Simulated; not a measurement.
# Ru2C2O6, r2SCAN: a self-consistent calculation at fixed positions

Program: an electronic-structure code (development build), plane waves with its own PAW datasets. The cell is a known structure type with other elements put in, at an estimated volume. It was generated, and needn't be a real material.

## Input

Lengths are in Å, energies in eV and positions fractional. Keys for the starting density, mixing and convergence are left out.

```yaml
crystal:
  lattice:
    - [4.775801, 0.0, 0.0]
    - [-2.387901, 4.135966, 0.0]
    - [-2.387901, 1.378652, 5.086445]
  atoms:
    - { symbol: Ru, position: [0.0, 0.0, 0.0] }
    - { symbol: Ru, position: [0.5, 0.5, 0.5] }
    - { symbol: C, position: [0.25, 0.75, 0.75] }
    - { symbol: C, position: [0.75, 0.25, 0.25] }
    - { symbol: O, position: [0.9701, 0.4701, 0.75] }
    - { symbol: O, position: [0.5299, 0.75, 0.75] }
    - { symbol: O, position: [0.25, 0.0299, 0.75] }
    - { symbol: O, position: [0.0299, 0.5299, 0.25] }
    - { symbol: O, position: [0.4701, 0.25, 0.25] }
    - { symbol: O, position: [0.75, 0.9701, 0.25] }
kpoints:
  mp_grid: { grid: [5, 5, 4], shift: [0.0, 0.0, 0.5] }
magnetization:
  spin_polarized: true
  magnetic_field: 16.94
scf:
  occupations: { method: cold, width: 0.0478 }
hamiltonian:
  pseudopotentials: { kind: paw }
  xc: r2scan
basis:
  ecutwfc: 500
```

## Result

- Free energy: -15690.2616 eV per cell, -1569.0262 eV per atom (its zero depends on the PAW datasets)
- Energy extrapolated to zero smearing: -15690.2616 eV per cell
- Valence electrons: 76
- k-points at the start of the run: 30
- Spin: collinear, with every site's spin moment under 0.01 μB

Electrons near each atom are the smooth valence density's integral over a sphere (radii in Å: Ru 1.40, C 1.06, O 0.95). The spheres may overlap, only waves up to 11 Å⁻¹ are summed, and the values aren't ionic charges.

| Atom | Electrons |
|---|---|
| Ru 1 | 15.05 |
| Ru 2 | 15.05 |
| C 3 | 5.38 |
| C 4 | 5.38 |
| O 5 | 5.91 |
| O 6 | 5.91 |
| O 7 | 5.91 |
| O 8 | 5.91 |
| O 9 | 5.91 |
| O 10 | 5.91 |

Long-wave Fourier components of the smooth valence density, as its integral over the cell times exp(-iG·r), in electrons:

| h k l | d, Å | Re | Im |
|---|---|---|---|
| 1 -1 0 | 3.636 | 11.3 | 0.00 |
| 0 1 1 | 3.636 | 11.3 | 0.00 |
| 1 0 -1 | 3.636 | 11.3 | 0.00 |
| 0 1 -1 | 2.804 | 27.0 | 0.00 |
| 1 0 1 | 2.804 | 27.0 | 0.00 |
| 1 -1 -2 | 2.804 | 27.0 | 0.00 |
| 0 0 2 | 2.543 | -10.3 | 0.00 |
| 2 -1 -1 | 2.388 | 8.37 | 0.00 |
| 1 1 0 | 2.388 | 8.37 | 0.00 |
| 1 -2 -1 | 2.388 | 8.37 | 0.00 |
| 1 1 1 | 2.162 | 15.4 | 0.00 |
| 1 1 -1 | 2.162 | -15.4 | 0.00 |
| 1 -2 0 | 2.162 | 15.4 | 0.00 |
| 2 -1 0 | 2.162 | -15.4 | 0.00 |

This state isn't known to be the ground state.
